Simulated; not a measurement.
# TmGe2Ni2, PBE: a self-consistent calculation at fixed positions

Program: an electronic-structure code (development build), plane waves with its own PAW datasets. The cell is a known structure type with other elements put in, then strained and with its atoms displaced. It was generated, and needn't be a real material.

## Input

Lengths are in Å, energies in eV and positions fractional. Keys for the starting density, mixing and convergence are left out.

```yaml
crystal:
  lattice:
    - [-0.061881, 4.202146, -0.024513]
    - [4.175114, -0.061881, -0.034939]
    - [2.097398, 2.098745, -4.871771]
  atoms:
    - { symbol: Tm, position: [0.88796, 0.029716, 0.071468] }
    - { symbol: Ge, position: [0.315704, 0.337206, 0.26506] }
    - { symbol: Ge, position: [0.661142, 0.655323, 0.686387] }
    - { symbol: Ni, position: [0.716949, 0.232868, 0.507562] }
    - { symbol: Ni, position: [0.31515, 0.715474, 0.542572] }
kpoints:
  mp_grid: { grid: [5, 5, 4], shift: [0.5, 0.5, 0.5] }
magnetization:
  spin_polarized: false
scf:
  occupations: { method: fermi_dirac }
  lower_state_search: "off"
hamiltonian:
  pseudopotentials: { kind: paw }
  xc: pbe
basis:
  ecutwfc: 420
```

## Result

- Free energy: -33181.6129 eV per cell, -6636.3226 eV per atom (its zero depends on the PAW datasets)
- Energy extrapolated to zero smearing: -33181.3945 eV per cell
- Valence electrons: 87
- k-points at the start of the run: 50
- Spin: not polarised

Electrons near each atom are the smooth valence density's integral over a sphere (radii in Å: Tm 1.40, Ge 1.40, Ni 1.38). The spheres may overlap, only waves up to 11 Å⁻¹ are summed, and the values aren't ionic charges.

| Atom | Electrons |
|---|---|
| Tm 1 | 20.91 |
| Ge 2 | 13.13 |
| Ge 3 | 13.92 |
| Ni 4 | 18.01 |
| Ni 5 | 18.31 |

Long-wave Fourier components of the smooth valence density, as its integral over the cell times exp(-iG·r), in electrons:

| h k l | d, Å | Re | Im |
|---|---|---|---|
| 0 0 1 | 4.841 | -19.8 | -4.31 |
| 1 0 1 | 3.871 | 13.3 | -2.28 |
| 0 1 1 | 3.856 | -2.12 | -13.3 |
| 1 0 0 | 3.837 | -5.76 | 11.8 |
| 0 1 0 | 3.809 | 4.03 | -3.87 |
| 1 -1 0 | 3.006 | 4.53 | 20.0 |
| 1 1 1 | 2.918 | 8.24 | 8.05 |
| 0 1 2 | 2.574 | 25.3 | -8.29 |
| 1 0 2 | 2.574 | 16.0 | 7.80 |
| 1 -1 -1 | 2.558 | 21.6 | 11.8 |
| 1 -1 1 | 2.549 | 30.3 | -3.63 |
| 1 0 -1 | 2.544 | 27.5 | 11.9 |
| 0 1 -1 | 2.532 | 33.9 | 2.80 |
| 1 1 2 | 2.522 | 34.7 | -10.7 |

This state isn't known to be the ground state.
